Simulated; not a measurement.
# O6AuTm3, PBE: a self-consistent calculation at fixed positions

Program: an electronic-structure code (development build), plane waves with its own PAW datasets. The cell is a known structure type with other elements put in, then strained and with its atoms displaced. It was generated, and needn't be a real material.

## Input

Lengths are in Å, energies in eV and positions fractional. Keys for the starting density, mixing and convergence are left out.

```yaml
crystal:
  lattice:
    - [3.315365, -0.069534, -0.050553]
    - [-0.200188, 5.642465, 0.078749]
    - [-1.515643, 0.032095, 6.856339]
  atoms:
    - { symbol: O, position: [0.101775, 0.818708, 0.800496] }
    - { symbol: O, position: [0.833618, 0.184796, 0.200327] }
    - { symbol: Au, position: [0.012303, 0.999705, 0.998008] }
    - { symbol: Tm, position: [0.990899, 0.012595, 0.486495] }
    - { symbol: O, position: [0.167111, 0.305961, 0.869784] }
    - { symbol: O, position: [0.818729, 0.690459, 0.122967] }
    - { symbol: Tm, position: [0.418352, 0.478808, 0.250687] }
    - { symbol: Tm, position: [0.60171, 0.506193, 0.756846] }
    - { symbol: O, position: [0.496343, 0.745381, 0.480742] }
    - { symbol: O, position: [0.470922, 0.26171, 0.509066] }
kpoints:
  mp_grid: { grid: [6, 3, 3], shift: [0.5, 0.5, 0.0] }
magnetization:
  spin_polarized: false
scf:
  occupations: { method: fermi_dirac }
  lower_state_search: "off"
hamiltonian:
  pseudopotentials: { kind: paw }
  xc: pbe
basis:
  ecutwfc: 420
```

## Result

- Free energy: -55294.7124 eV per cell, -5529.4712 eV per atom (its zero depends on the PAW datasets)
- Energy extrapolated to zero smearing: -55294.1045 eV per cell
- Valence electrons: 124
- k-points at the start of the run: 27
- Spin: not polarised

Electrons near each atom are the smooth valence density's integral over a sphere (radii in Å: O 0.95, Au 1.40, Tm 1.40). The spheres may overlap, only waves up to 11 Å⁻¹ are summed, and the values aren't ionic charges.

| Atom | Electrons |
|---|---|
| O 1 | 5.76 |
| O 2 | 5.72 |
| Au 3 | 18.39 |
| Tm 4 | 21.18 |
| O 5 | 5.74 |
| O 6 | 5.69 |
| Tm 7 | 21.16 |
| Tm 8 | 21.12 |
| O 9 | 5.72 |
| O 10 | 5.80 |

Long-wave Fourier components of the smooth valence density, as its integral over the cell times exp(-iG·r), in electrons:

| h k l | d, Å | Re | Im |
|---|---|---|---|
| 0 0 1 | 6.832 | -2.86 | -1.79 |
| 0 1 0 | 5.637 | -3.68 | -3.50 |
| 0 1 1 | 4.376 | -9.81 | 0.27 |
| 0 1 -1 | 4.320 | -0.79 | 3.08 |
| 0 0 2 | 3.416 | -2.70 | 5.39 |
| 1 0 0 | 3.223 | 1.94 | 2.21 |
| 1 0 -1 | 3.213 | 14.8 | -1.67 |
| 0 1 2 | 2.939 | 56.3 | 2.20 |
| 0 1 -2 | 2.905 | 51.7 | -0.96 |
| 1 -1 -1 | 2.864 | -19.9 | -2.57 |
| 1 -1 0 | 2.863 | 56.4 | -2.16 |
| 0 2 0 | 2.818 | 34.7 | 0.84 |
| 1 1 0 | 2.737 | 48.1 | -0.45 |
| 1 1 -1 | 2.724 | -22.7 | 1.29 |

This state isn't known to be the ground state.
